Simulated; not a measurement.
# HgC4F6, a composed functional: a self-consistent calculation at fixed positions

Program: an electronic-structure code (development build), plane waves with its own PAW datasets. The cell matches entry 4322527 of the Crystallography Open Database, at 0.986 times its volume per atom.

## Input

Lengths are in Å, energies in eV and positions fractional. Keys for the starting density, mixing and convergence are left out.

```yaml
crystal:
  lattice:
    - [4.932111, 0.0, 0.0]
    - [-1.683317, 5.451386, 0.0]
    - [-2.105223, -2.325377, 5.536305]
  atoms:
    - { symbol: Hg, position: [0.0, 0.0, 0.0] }
    - { symbol: C, position: [0.211, 0.131, 0.8091] }
    - { symbol: C, position: [0.789, 0.869, 0.1909] }
    - { symbol: F, position: [0.3881, 0.0127, 0.7443] }
    - { symbol: F, position: [0.6119, 0.9873, 0.2557] }
    - { symbol: C, position: [0.192, 0.324, 0.7372] }
    - { symbol: C, position: [0.808, 0.676, 0.2628] }
    - { symbol: F, position: [0.3306, 0.4104, 0.617] }
    - { symbol: F, position: [0.6694, 0.5896, 0.383] }
    - { symbol: F, position: [0.028, 0.4587, 0.7829] }
    - { symbol: F, position: [0.972, 0.5413, 0.2171] }
kpoints:
  mp_grid: { grid: [4, 4, 3], shift: [0.5, 0.5, 0.5] }
magnetization:
  spin_polarized: false
scf:
  occupations: { method: fermi_dirac }
  lower_state_search: "off"
hamiltonian:
  pseudopotentials: { kind: paw }
  xc: { exchange: r2scan, correlation: pbe }
basis:
  ecutwfc: 500
```

## Result

- Free energy: -19683.3946 eV per cell, -1789.3995 eV per atom (its zero depends on the PAW datasets)
- Energy extrapolated to zero smearing: -19683.3946 eV per cell
- Valence electrons: 78
- k-points at the start of the run: 24
- Spin: not polarised

Electrons near each atom are the smooth valence density's integral over a sphere (radii in Å: Hg 1.40, C 1.06, F 0.96). The spheres may overlap, only waves up to 11 Å⁻¹ are summed, and the values aren't ionic charges.

| Atom | Electrons |
|---|---|
| Hg 1 | 18.95 |
| C 2 | 4.94 |
| C 3 | 4.94 |
| F 4 | 6.88 |
| F 5 | 6.88 |
| C 6 | 5.76 |
| C 7 | 5.76 |
| F 8 | 6.95 |
| F 9 | 6.95 |
| F 10 | 6.91 |
| F 11 | 6.91 |

Long-wave Fourier components of the smooth valence density, as its integral over the cell times exp(-iG·r), in electrons:

| h k l | d, Å | Re | Im |
|---|---|---|---|
| 0 0 1 | 5.536 | 11.6 | 0.00 |
| 0 1 0 | 5.026 | 7.94 | 0.00 |
| 0 1 -1 | 4.747 | 4.52 | 0.00 |
| 1 0 -1 | 4.428 | -4.77 | 0.00 |
| 1 0 0 | 4.236 | 15.7 | 0.00 |
| 1 -1 0 | 4.211 | 15.5 | 0.00 |
| 1 -1 -1 | 3.546 | 7.88 | 0.00 |
| 1 -1 1 | 3.186 | 4.07 | 0.00 |
| 0 1 1 | 3.162 | 33.5 | 0.00 |
| 1 1 -1 | 3.136 | 7.42 | 0.00 |
| 1 0 -2 | 2.994 | 14.6 | 0.00 |
| 0 1 -2 | 2.956 | 12.6 | 0.00 |
| 1 0 1 | 2.821 | 40.3 | 0.00 |
| 0 0 2 | 2.768 | -13.7 | 0.00 |

This state isn't known to be the ground state.
